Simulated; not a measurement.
# S2TlCo2, CAM-B3LYP: a self-consistent calculation at fixed positions

Program: an electronic-structure code (development build), plane waves with its own PAW datasets. The cell is strained, with displaced atoms. It was generated, and needn't be a real material.

## Input

Lengths are in Å, energies in eV and positions fractional. Keys for the starting density, mixing and convergence are left out.

```yaml
crystal:
  lattice:
    - [0.128126, 3.802587, 0.067629]
    - [3.710903, 0.128126, -0.0944]
    - [2.08298, 1.848248, -6.158524]
  atoms:
    - { symbol: S, position: [0.368262, 0.353886, 0.300267] }
    - { symbol: S, position: [0.627845, 0.664709, 0.697723] }
    - { symbol: Tl, position: [0.015168, 0.008378, 0.999119] }
    - { symbol: Co, position: [0.754527, 0.242143, 0.504867] }
    - { symbol: Co, position: [0.238054, 0.747058, 0.509031] }
kpoints:
  mp_grid: { grid: [3, 3, 2], shift: [0, 0, 0] }
magnetization:
  spin_polarized: false
scf:
  occupations: { method: fermi_dirac, width: 0.0337 }
hamiltonian:
  pseudopotentials: { kind: paw }
  xc: cam_b3lyp
basis:
  ecutwfc: 420
```

## Result

The hybrid ran on the mesh above. Its free energy and density were then corrected to a 5×5×3 mesh, by adding the change that a BLYP run showed between the two meshes.

- Free energy: -23555.2385 eV per cell, -4711.0477 eV per atom (its zero depends on the PAW datasets)
- Valence electrons: 59
- k-points at the start of the run: 10
- Spin: not polarised

Electrons near each atom are the smooth valence density's integral over a sphere (radii in Å: S 1.32, Tl 1.40, Co 1.39). The spheres may overlap, only waves up to 11 Å⁻¹ are summed, and the values aren't ionic charges.

| Atom | Electrons |
|---|---|
| S 1 | 5.53 |
| S 2 | 5.66 |
| Tl 3 | 11.20 |
| Co 4 | 17.24 |
| Co 5 | 17.21 |

Long-wave Fourier components of the smooth valence density, as the integral over the cell of the density times exp(-iG·r), in electrons:

| h k l | d, Å | Re | Im |
|---|---|---|---|
| 0 0 1 | 6.136 | -23.6 | 1.41 |
| 1 0 0 | 3.666 | 4.93 | -0.81 |
| 0 1 1 | 3.597 | 3.24 | -0.16 |
| 1 0 1 | 3.585 | 3.88 | -0.76 |
| 0 1 0 | 3.491 | 4.77 | -0.19 |
| 0 0 2 | 3.068 | 28.2 | -2.22 |
| 1 0 -1 | 2.838 | 9.14 | -0.73 |
| 0 1 2 | 2.821 | 11.9 | -0.53 |
| 1 1 1 | 2.746 | -13.5 | -1.40 |
| 1 0 2 | 2.728 | 11.0 | -0.45 |
| 0 1 -1 | 2.673 | 9.92 | -0.62 |
| 1 -1 0 | 2.561 | -13.6 | 0.28 |
| 1 1 2 | 2.517 | 27.0 | -1.40 |
| 1 1 0 | 2.496 | 27.5 | 0.53 |

This state isn't known to be the ground state. Spin polarisation was switched off, and a magnetic state may lie much lower.
